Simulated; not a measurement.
# Hg2P2S6, r2SCAN: a self-consistent calculation at fixed positions

Program: an electronic-structure code (development build), plane waves with its own PAW datasets. The cell is a known structure type with other elements put in, at an estimated volume, with no exact symmetry. It was generated, and needn't be a real material.

## Input

Lengths are in Å, energies in eV and positions fractional. Keys for the starting density, mixing and convergence are left out.

```yaml
crystal:
  lattice:
    - [3.14215764, 5.37960573, -0.00064947]
    - [-3.09669696, 5.3533598, -0.02293809]
    - [-3.08858569, 1.76148661, 6.59041694]
  atoms:
    - { symbol: Hg, position: [0.31968, 0.343029, 0.988754] }
    - { symbol: Hg, position: [0.668867, 0.656357, 0.007489] }
    - { symbol: P, position: [0.062185, 0.888058, 0.165578] }
    - { symbol: P, position: [0.935008, 0.120012, 0.821231] }
    - { symbol: S, position: [0.755101, 0.138062, 0.259412] }
    - { symbol: S, position: [0.088932, 0.507604, 0.260405] }
    - { symbol: S, position: [0.401082, 0.837008, 0.255776] }
    - { symbol: S, position: [0.234397, 0.863764, 0.746973] }
    - { symbol: S, position: [0.903062, 0.49291, 0.740368] }
    - { symbol: S, position: [0.607188, 0.160084, 0.740639] }
kpoints:
  mp_grid: { grid: [4, 4, 3], shift: [0.5, 0.0, 0.5] }
magnetization:
  spin_polarized: false
scf:
  occupations: { method: fermi_dirac, width: 0.0348 }
  lower_state_search: "off"
hamiltonian:
  pseudopotentials: { kind: paw }
  xc: r2scan
basis:
  ecutwfc: 500
```

## Result

- Free energy: -34611.1976 eV per cell, -3461.1198 eV per atom (its zero depends on the PAW datasets)
- Energy extrapolated to zero smearing: -34611.1976 eV per cell
- Valence electrons: 86
- k-points at the start of the run: 24
- Spin: not polarised

Electrons near each atom are the smooth valence density's integral over a sphere (radii in Å: Hg 1.40, P 1.39, S 1.32). The spheres may overlap, only waves up to 11 Å⁻¹ are summed, and the values aren't ionic charges.

| Atom | Electrons |
|---|---|
| Hg 1 | 18.50 |
| Hg 2 | 18.51 |
| P 3 | 5.26 |
| P 4 | 5.54 |
| S 5 | 5.32 |
| S 6 | 5.37 |
| S 7 | 5.41 |
| S 8 | 5.44 |
| S 9 | 5.43 |
| S 10 | 5.46 |

Long-wave Fourier components of the smooth valence density, as the integral over the cell of the density times exp(-iG·r), in electrons:

| h k l | d, Å | Re | Im |
|---|---|---|---|
| 0 0 1 | 6.605 | 37.8 | 0.56 |
| 1 0 0 | 5.227 | -8.11 | -0.09 |
| 1 1 0 | 5.186 | -9.18 | -0.70 |
| 0 1 1 | 5.176 | -9.17 | 0.21 |
| 1 0 -1 | 4.743 | -10.4 | -1.10 |
| 0 1 0 | 4.740 | -11.7 | -0.14 |
| 1 1 1 | 4.710 | -11.1 | -0.54 |
| 1 0 1 | 3.662 | -12.3 | -0.46 |
| 1 1 -1 | 3.648 | -12.9 | -0.88 |
| 0 1 2 | 3.627 | -13.6 | -0.25 |
| 0 0 2 | 3.303 | 6.74 | 0.58 |
| 0 1 -1 | 3.202 | -17.4 | 0.24 |
| 1 0 -2 | 3.192 | -16.1 | -0.52 |
| 1 1 2 | 3.181 | -16.9 | -0.85 |

This state isn't known to be the ground state.
